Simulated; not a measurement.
# OsMgBa2O6, r2SCAN: a self-consistent calculation at fixed positions

Program: an electronic-structure code (development build), plane waves with its own PAW datasets. The cell is a known structure type with other elements put in, at an estimated volume. It was generated, and needn't be a real material.

## Input

Lengths are in Å, energies in eV and positions fractional. Keys for the starting density, mixing and convergence are left out.

```yaml
crystal:
  lattice:
    - [0.0, 4.00246869, 4.00246869]
    - [4.00246869, 0.0, 4.00246869]
    - [4.00246869, 4.00246869, 0.0]
  atoms:
    - { symbol: Os, position: [0.0, 0.0, 0.0], spin: 2.0 }
    - { symbol: Mg, position: [0.5, 0.5, 0.5] }
    - { symbol: Ba, position: [0.25, 0.25, 0.25] }
    - { symbol: Ba, position: [0.75, 0.75, 0.75] }
    - { symbol: O, position: [0.762338092, 0.237661908, 0.237661908] }
    - { symbol: O, position: [0.237661908, 0.762338092, 0.762338092] }
    - { symbol: O, position: [0.237661908, 0.762338092, 0.237661908] }
    - { symbol: O, position: [0.762338092, 0.237661908, 0.762338092] }
    - { symbol: O, position: [0.237661908, 0.237661908, 0.762338092] }
    - { symbol: O, position: [0.762338092, 0.762338092, 0.237661908] }
kpoints:
  mp_grid: { grid: [4, 4, 4], shift: [0.0, 0.0, 0.0] }
magnetization:
  spin_polarized: true
scf:
  occupations: { method: fermi_dirac, width: 0.044 }
hamiltonian:
  pseudopotentials: { kind: paw }
  xc: r2scan
basis:
  ecutwfc: 500
```

## Result

- Free energy: -28673.3791 eV per cell, -2867.3379 eV per atom (its zero depends on the PAW datasets)
- Energy extrapolated to zero smearing: -28673.3638 eV per cell
- Valence electrons: 82
- k-points at the start of the run: 8
- Spin: collinear
- Total spin moment of the cell: about 2.0 μB

Electrons near each atom are the smooth valence density's integral over a sphere (radii in Å: Os 1.40, Mg 1.40, Ba 1.40, O 0.95). The spheres may overlap, only waves up to 11 Å⁻¹ are summed, and the values aren't ionic charges. The spin moments are the program's own, from other spheres that don't overlap.

| Atom | Electrons | Spin moment, μB |
|---|---|---|
| Os 1 | 16.00 | 0.86 |
| Mg 2 | 9.53 | 0.00 |
| Ba 3 | 7.42 | 0.01 |
| Ba 4 | 7.42 | 0.01 |
| O 5 | 5.78 | 0.08 |
| O 6 | 5.78 | 0.08 |
| O 7 | 5.78 | 0.08 |
| O 8 | 5.78 | 0.08 |
| O 9 | 5.78 | 0.08 |
| O 10 | 5.78 | 0.08 |

Long-wave Fourier components of the smooth valence density, as its integral over the cell times exp(-iG·r), in electrons:

| h k l | d, Å | Re | Im |
|---|---|---|---|
| 0 0 1 | 4.622 | 6.23 | 0.00 |
| 0 1 0 | 4.622 | 6.23 | 0.00 |
| 1 0 0 | 4.622 | 6.23 | 0.00 |
| 1 1 1 | 4.622 | 6.23 | 0.00 |
| 0 1 1 | 4.003 | 19.0 | 0.00 |
| 1 0 1 | 4.003 | 19.0 | 0.00 |
| 1 1 0 | 4.003 | 19.0 | 0.00 |
| 0 1 -1 | 2.830 | 12.8 | 0.00 |
| 1 0 -1 | 2.830 | 12.8 | 0.00 |
| 1 1 2 | 2.830 | 12.8 | 0.00 |
| 1 -1 0 | 2.830 | 12.8 | 0.00 |
| 1 2 1 | 2.830 | 12.8 | 0.00 |
| 2 1 1 | 2.830 | 12.8 | 0.00 |
| 0 1 2 | 2.414 | -0.13 | 0.00 |

This state isn't known to be the ground state.
